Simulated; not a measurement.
# Pd2F4, PBE +U: a self-consistent calculation at fixed positions

Program: an electronic-structure code (development build), plane waves with its own PAW datasets. The cell is a known structure type with other elements put in, at an estimated volume. It was generated, and needn't be a real material.

## Input

Lengths are in Å, energies in eV and positions fractional. Keys for the starting density, mixing and convergence are left out.

```yaml
crystal:
  lattice:
    - [5.23126679, 0.0, 0.0]
    - [0.0, 5.23126679, 0.0]
    - [0.0, 0.0, 3.43878199]
  atoms:
    - { symbol: Pd, position: [0.0, 0.0, 0.0], spin: 1.0 }
    - { symbol: Pd, position: [0.5, 0.5, 0.5], spin: -1.0 }
    - { symbol: F, position: [0.304, 0.304, 0.0] }
    - { symbol: F, position: [0.696, 0.696, 0.0] }
    - { symbol: F, position: [0.804, 0.196, 0.5] }
    - { symbol: F, position: [0.196, 0.804, 0.5] }
kpoints:
  mp_grid: { grid: [4, 4, 5], shift: [0.0, 0.0, 0.0] }
magnetization:
  spin_polarized: true
scf:
  occupations: { method: fermi_dirac }
hamiltonian:
  pseudopotentials: { kind: paw }
  xc: pbe
  hubbard:
    sites: [{ species: Pd, l: d, u_eff: 2.08 }]
    projectors: all-electron-ortho-atomic
basis:
  ecutwfc: 420
```

## Result

- Free energy: -17173.5032 eV per cell, -2862.2505 eV per atom (its zero depends on the PAW datasets)
- Energy extrapolated to zero smearing: -17173.5030 eV per cell
- Valence electrons: 64
- k-points at the start of the run: 21
- Spin: collinear
- Total spin moment of the cell: about 0.0 μB

Electrons near each atom are the smooth valence density's integral over a sphere (radii in Å: Pd 1.40, F 0.96). The spheres may overlap, only waves up to 11 Å⁻¹ are summed, and the values aren't ionic charges. The spin moments are the program's own, from other spheres that don't overlap.

| Atom | Electrons | Spin moment, μB |
|---|---|---|
| Pd 1 | 16.71 | 1.34 |
| Pd 2 | 16.71 | -1.34 |
| F 3 | 6.64 | -0.07 |
| F 4 | 6.64 | -0.07 |
| F 5 | 6.64 | 0.07 |
| F 6 | 6.64 | 0.07 |

Long-wave Fourier components of the smooth valence density, as its integral over the cell times exp(-iG·r), in electrons:

| h k l | d, Å | Re | Im |
|---|---|---|---|
| 1 1 0 | 3.699 | 28.8 | 0.00 |
| 1 -1 0 | 3.699 | 28.8 | 0.00 |
| 0 1 1 | 2.873 | 15.1 | 0.00 |
| 0 1 -1 | 2.873 | 15.1 | 0.00 |
| 1 0 1 | 2.873 | 15.1 | 0.00 |
| 1 0 -1 | 2.873 | 15.1 | 0.00 |
| 0 2 0 | 2.616 | 4.93 | 0.00 |
| 2 0 0 | 2.616 | 4.93 | 0.00 |
| 1 1 1 | 2.519 | -17.4 | 0.00 |
| 1 1 -1 | 2.519 | -17.4 | 0.00 |
| 1 -1 1 | 2.519 | 17.4 | 0.00 |
| 1 -1 -1 | 2.519 | 17.4 | 0.00 |
| 1 2 0 | 2.340 | 10.9 | 0.00 |
| 1 -2 0 | 2.340 | -10.9 | 0.00 |

This state isn't known to be the ground state.
